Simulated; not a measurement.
# Se4Tl2Fe2, a composed functional: a self-consistent calculation at fixed positions

Program: an electronic-structure code (development build), plane waves with its own PAW datasets. The cell matches entry 1524708 of the Crystallography Open Database, at 1.027 times its volume per atom.

## Input

Lengths are in Å, energies in eV and positions fractional. Keys for the starting density, mixing and convergence are left out.

```yaml
crystal:
  lattice:
    - [0.0, 5.538477, 0.0]
    - [6.039361, -2.769239, 0.0]
    - [3.385876, 0.0, -6.323912]
  atoms:
    - { symbol: Se, position: [0.5357, 0.0714, 0.7101] }
    - { symbol: Se, position: [0.4643, 0.9286, 0.2899] }
    - { symbol: Tl, position: [0.1752, 0.3504, 0.3686] }
    - { symbol: Tl, position: [0.8248, 0.6496, 0.6314] }
    - { symbol: Fe, position: [0.2493, 0.0, 0.0] }
    - { symbol: Fe, position: [0.7507, 0.0, 0.0] }
    - { symbol: Se, position: [0.1783, 0.3566, 0.9093] }
    - { symbol: Se, position: [0.8217, 0.6434, 0.0907] }
kpoints:
  mp_grid: { grid: [4, 4, 3], shift: [0.0, 0.0, 0.5] }
magnetization:
  spin_polarized: false
scf:
  occupations: { method: fermi_dirac, width: 0.1236 }
  lower_state_search: "off"
hamiltonian:
  pseudopotentials: { kind: paw }
  xc: { exchange: r2scan, correlation: pbe }
total_charge: 1
basis:
  ecutwfc: 500
```

## Result

- Free energy: -53802.8270 eV per cell, -6725.3534 eV per atom (its zero depends on the PAW datasets)
- Energy extrapolated to zero smearing: -53802.6229 eV per cell
- Valence electrons: 121
- k-points at the start of the run: 17
- Spin: not polarised

Electrons near each atom are the smooth valence density's integral over a sphere (radii in Å: Se 1.40, Tl 1.40, Fe 1.40). The spheres may overlap, only waves up to 11 Å⁻¹ are summed, and the values aren't ionic charges.

| Atom | Electrons |
|---|---|
| Se 1 | 14.93 |
| Se 2 | 14.93 |
| Tl 3 | 11.06 |
| Tl 4 | 11.06 |
| Fe 5 | 15.65 |
| Fe 6 | 15.65 |
| Se 7 | 14.93 |
| Se 8 | 14.93 |

Long-wave Fourier components of the smooth valence density, as its integral over the cell times exp(-iG·r), in electrons:

| h k l | d, Å | Re | Im |
|---|---|---|---|
| 0 0 1 | 6.324 | 31.6 | 0.00 |
| 0 1 1 | 5.569 | 27.2 | 0.00 |
| 0 1 0 | 5.324 | 23.9 | 0.00 |
| 1 0 0 | 4.914 | -5.59 | 0.00 |
| 1 -1 0 | 4.914 | -5.59 | 0.00 |
| 1 0 1 | 4.368 | 5.21 | 0.00 |
| 1 -1 -1 | 4.368 | 5.21 | 0.00 |
| 0 1 2 | 3.553 | 25.4 | 0.00 |
| 1 0 -1 | 3.526 | 13.7 | 0.00 |
| 1 -1 1 | 3.526 | 13.7 | 0.00 |
| 0 1 -1 | 3.365 | 2.59 | 0.00 |
| 1 1 1 | 3.246 | -18.9 | 0.00 |
| 1 -2 -1 | 3.246 | -18.9 | 0.00 |
| 0 0 2 | 3.162 | 11.9 | 0.00 |

This state isn't known to be the ground state.
